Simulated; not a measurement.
# Pb4O4H4I4, r2SCAN: a self-consistent calculation at fixed positions

Program: an electronic-structure code (development build), plane waves with its own PAW datasets. The cell is disordered. It was generated, and needn't be a real material. It carries a charge of -1 e.

## Input

Lengths are in Å, energies in eV and positions fractional. Keys for the starting density, mixing and convergence are left out.

```yaml
crystal:
  lattice:
    - [7.196181, 1.398597, 0.844115]
    - [0.028987, 8.274618, 0.948838]
    - [0.304215, -0.154616, 6.580571]
  atoms:
    - { symbol: Pb, position: [0.436491, 0.678782, 0.874123] }
    - { symbol: Pb, position: [0.541359, 0.247404, 0.858131] }
    - { symbol: Pb, position: [0.942837, 0.934184, 0.790703] }
    - { symbol: Pb, position: [0.089397, 0.832931, 0.276125] }
    - { symbol: O, position: [0.361205, 0.900466, 0.517459] }
    - { symbol: O, position: [0.288004, 0.171389, 0.597852] }
    - { symbol: O, position: [0.277237, 0.103192, 0.269475] }
    - { symbol: O, position: [0.901836, 0.263695, 0.452357] }
    - { symbol: H, position: [0.72504, 0.77326, 0.638081] }
    - { symbol: H, position: [0.839412, 0.431296, 0.909609] }
    - { symbol: H, position: [0.561415, 0.951598, 0.718121] }
    - { symbol: H, position: [0.628522, 0.381688, 0.417419] }
    - { symbol: I, position: [0.693636, 0.66767, 0.276512] }
    - { symbol: I, position: [0.648936, 0.077668, 0.346799] }
    - { symbol: I, position: [0.127566, 0.511713, 0.645428] }
    - { symbol: I, position: [0.129886, 0.431992, 0.151918] }
kpoints:
  mp_grid: { grid: [3, 3, 3], shift: [0.0, 0.5, 0.0] }
magnetization:
  spin_polarized: false
scf:
  occupations: { method: fermi_dirac }
  lower_state_search: "off"
hamiltonian:
  pseudopotentials: { kind: paw }
  xc: r2scan
total_charge: -1
basis:
  ecutwfc: 500
```

## Result

- Free energy: -80103.4455 eV per cell, -5006.4653 eV per atom (its zero depends on the PAW datasets)
- Energy extrapolated to zero smearing: -80103.2366 eV per cell
- Valence electrons: 153
- k-points at the start of the run: 14
- Spin: not polarised

Electrons near each atom are the smooth valence density's integral over a sphere (radii in Å: Pb 1.40, O 0.95, H 0.66, I 1.40). The spheres may overlap, only waves up to 11 Å⁻¹ are summed, and the values aren't ionic charges.

| Atom | Electrons |
|---|---|
| Pb 1 | 11.80 |
| Pb 2 | 11.76 |
| Pb 3 | 11.77 |
| Pb 4 | 11.81 |
| O 5 | 5.29 |
| O 6 | 5.24 |
| O 7 | 5.25 |
| O 8 | 5.26 |
| H 9 | 0.50 |
| H 10 | 0.48 |
| H 11 | 0.47 |
| H 12 | 0.42 |
| I 13 | 15.02 |
| I 14 | 14.89 |
| I 15 | 14.97 |
| I 16 | 14.97 |

Long-wave Fourier components of the smooth valence density, as the integral over the cell of the density times exp(-iG·r), in electrons:

| h k l | d, Å | Re | Im |
|---|---|---|---|
| 0 1 0 | 8.137 | -0.18 | 4.66 |
| 1 0 0 | 7.152 | 3.05 | -8.91 |
| 0 0 1 | 6.498 | -12.0 | -11.7 |
| 1 1 0 | 5.977 | -12.9 | 20.1 |
| 0 1 1 | 5.236 | -9.22 | -1.00 |
| 1 0 1 | 5.184 | 5.21 | -6.91 |
| 0 1 -1 | 4.933 | -17.2 | 7.60 |
| 1 -1 0 | 4.920 | -8.47 | 8.80 |
| 1 1 1 | 4.803 | -1.21 | 21.3 |
| 1 0 -1 | 4.506 | -16.1 | 2.85 |
| 1 1 -1 | 4.083 | 20.6 | -11.9 |
| 0 2 0 | 4.069 | 2.80 | -7.47 |
| 1 -1 1 | 4.039 | 7.55 | 2.84 |
| 1 2 0 | 3.874 | 38.2 | 20.3 |

This state isn't known to be the ground state.
